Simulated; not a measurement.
# Cu2Sb2Mg2, PBEsol: a self-consistent calculation at fixed positions

Program: an electronic-structure code (development build), plane waves with its own PAW datasets. The cell is a known structure type with other elements put in, then strained and with its atoms displaced. It was generated, and needn't be a real material.

## Input

Lengths are in Å, energies in eV and positions fractional. Keys for the starting density, mixing and convergence are left out.

```yaml
crystal:
  lattice:
    - [4.138479, 0.008795, -0.002169]
    - [0.008795, 4.138319, 0.003684]
    - [-0.003416, 0.005802, 6.510319]
  atoms:
    - { symbol: Cu, position: [0.016499, 0.032787, 0.982511], spin: 1, spin_axis: [0.41506, -0.86122, -0.29329] }
    - { symbol: Cu, position: [0.491085, 0.558294, 0.036793], spin: 1, spin_axis: [-0.14593, 0.51815, 0.84275] }
    - { symbol: Sb, position: [0.58648, 0.981224, 0.655472] }
    - { symbol: Sb, position: [0.969058, 0.544931, 0.333543] }
    - { symbol: Mg, position: [0.530788, 0.97669, 0.257666] }
    - { symbol: Mg, position: [0.004095, 0.488964, 0.781058] }
kpoints:
  mp_grid: { grid: [4, 4, 3], shift: [0.5, 0.5, 0.5] }
magnetization:
  noncollinear: true
  spin_orbit: false
scf:
  occupations: { method: fermi_dirac }
hamiltonian:
  pseudopotentials: { kind: paw }
  xc: pbesol
basis:
  ecutwfc: 420
```

## Result

- Free energy: -29816.8860 eV per cell, -4969.4810 eV per atom (its zero depends on the PAW datasets)
- Energy extrapolated to zero smearing: -29816.8621 eV per cell
- Valence electrons: 88
- k-points at the start of the run: 24
- Spin: spinor wavefunctions, with every site's spin moment under 0.01 μB

Electrons near each atom are the smooth valence density's integral over a sphere (radii in Å: Cu 1.40, Sb 1.40, Mg 1.40). The spheres may overlap, only waves up to 11 Å⁻¹ are summed, and the values aren't ionic charges.

| Atom | Electrons |
|---|---|
| Cu 1 | 18.51 |
| Cu 2 | 18.54 |
| Sb 3 | 13.18 |
| Sb 4 | 13.19 |
| Mg 5 | 9.34 |
| Mg 6 | 9.22 |

Long-wave Fourier components of the smooth valence density, as the integral over the cell of the density times exp(-iG·r), in electrons:

| h k l | d, Å | Re | Im |
|---|---|---|---|
| 0 0 1 | 6.510 | 22.5 | -2.76 |
| 1 0 0 | 4.138 | 1.45 | 6.61 |
| 0 1 0 | 4.138 | 1.06 | 7.53 |
| 0 1 1 | 3.495 | 3.14 | 6.69 |
| 1 0 -1 | 3.494 | 2.97 | -10.9 |
| 1 0 1 | 3.491 | 0.99 | -1.88 |
| 0 1 -1 | 3.490 | -6.30 | -6.59 |
| 0 0 2 | 3.255 | 5.83 | -0.49 |
| 1 1 0 | 2.933 | -3.12 | -4.48 |
| 1 -1 0 | 2.920 | -0.62 | 11.8 |
| 1 1 1 | 2.674 | 30.8 | -11.1 |
| 1 1 -1 | 2.673 | 34.8 | -9.97 |
| 1 -1 -1 | 2.666 | 36.2 | 6.70 |
| 1 -1 1 | 2.662 | 27.4 | 5.31 |

This state isn't known to be the ground state.
